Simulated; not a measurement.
# Yb2Zn2Ti2, PBE with spin-orbit coupling: a self-consistent calculation at fixed positions

Program: an electronic-structure code (development build), plane waves with its own PAW datasets. The cell is a known structure type with other elements put in, at an estimated volume. It was generated, and needn't be a real material.

## Input

Lengths are in Å, energies in eV and positions fractional. Keys for the starting density, mixing and convergence are left out.

```yaml
crystal:
  lattice:
    - [2.164727, 3.749416, 0.0]
    - [-2.164727, 3.749416, 0.0]
    - [0.0, 0.0, 6.962143]
  atoms:
    - { symbol: Yb, position: [0.0, 0.0, 0.25], spin: 1, spin_axis: [0.5, 0.86603, 0.0] }
    - { symbol: Yb, position: [0.0, 0.0, 0.75], spin: 1, spin_axis: [0.5, 0.86603, 0.0] }
    - { symbol: Zn, position: [0.3333, 0.3334, 0.0619] }
    - { symbol: Zn, position: [0.6666, 0.6667, 0.5619] }
    - { symbol: Ti, position: [0.3333, 0.3334, 0.4778], spin: 1, spin_axis: [0.5, 0.86603, 0.0] }
    - { symbol: Ti, position: [0.6666, 0.6667, 0.9778], spin: 1, spin_axis: [0.5, 0.86603, 0.0] }
kpoints:
  mp_grid: { grid: [5, 5, 3], shift: [0.0, 0.0, 0.5] }
magnetization:
  noncollinear: true
  spin_orbit: true
scf:
  occupations: { method: methfessel_paxton, width: 0.0225 }
hamiltonian:
  pseudopotentials: { kind: paw_fr }
  xc: pbe
basis:
  ecutwfc: 420
```

## Result

- Free energy: -39258.2750 eV per cell, -6543.0458 eV per atom (its zero depends on the PAW datasets)
- Energy extrapolated to zero smearing: -39258.2749 eV per cell
- Valence electrons: 96
- k-points at the start of the run: 75
- Spin: spinor wavefunctions
- Total spin moment of the cell: about (0.1, 0.1, 0.0) μB

Electrons near each atom are the smooth valence density's integral over a sphere (radii in Å: Yb 1.40, Zn 1.40, Ti 1.40). The spheres may overlap, only waves up to 11 Å⁻¹ are summed, and the values aren't ionic charges. The spin moments are the program's own, under a smooth weight round each atom that overlaps its neighbours', so an atom can show some of a neighbour's spin and they needn't add up to the total.

| Atom | Electrons | Spin moment (x, y, z), μB |
|---|---|---|
| Yb 1 | 22.18 | 0.01, 0.01, 0.00 |
| Yb 2 | 22.18 | 0.01, 0.01, 0.00 |
| Zn 3 | 11.66 | 0.00, 0.00, 0.00 |
| Zn 4 | 11.66 | 0.00, 0.00, 0.00 |
| Ti 5 | 10.92 | 0.02, 0.03, 0.00 |
| Ti 6 | 10.92 | 0.02, 0.03, 0.00 |

Long-wave Fourier components of the smooth valence density, as its integral over the cell times exp(-iG·r), in electrons:

| h k l | d, Å | Re | Im |
|---|---|---|---|
| 0 1 0 | 3.749 | 18.9 | 0.01 |
| 1 0 0 | 3.749 | 18.9 | -0.01 |
| 1 1 0 | 3.749 | 18.9 | 0.00 |
| 0 0 2 | 3.481 | -6.88 | -8.44 |
| 0 1 1 | 3.301 | -7.69 | -0.90 |
| 0 1 -1 | 3.301 | 7.69 | -0.91 |
| 1 0 1 | 3.301 | -7.69 | -0.91 |
| 1 0 -1 | 3.301 | 7.69 | -0.90 |
| 1 1 1 | 3.301 | 7.69 | 0.91 |
| 1 1 -1 | 3.301 | -7.69 | 0.91 |
| 0 1 2 | 2.551 | -40.8 | 3.59 |
| 0 1 -2 | 2.551 | -40.8 | -3.58 |
| 1 0 2 | 2.551 | -40.8 | 3.58 |
| 1 0 -2 | 2.551 | -40.8 | -3.59 |

This state isn't known to be the ground state.
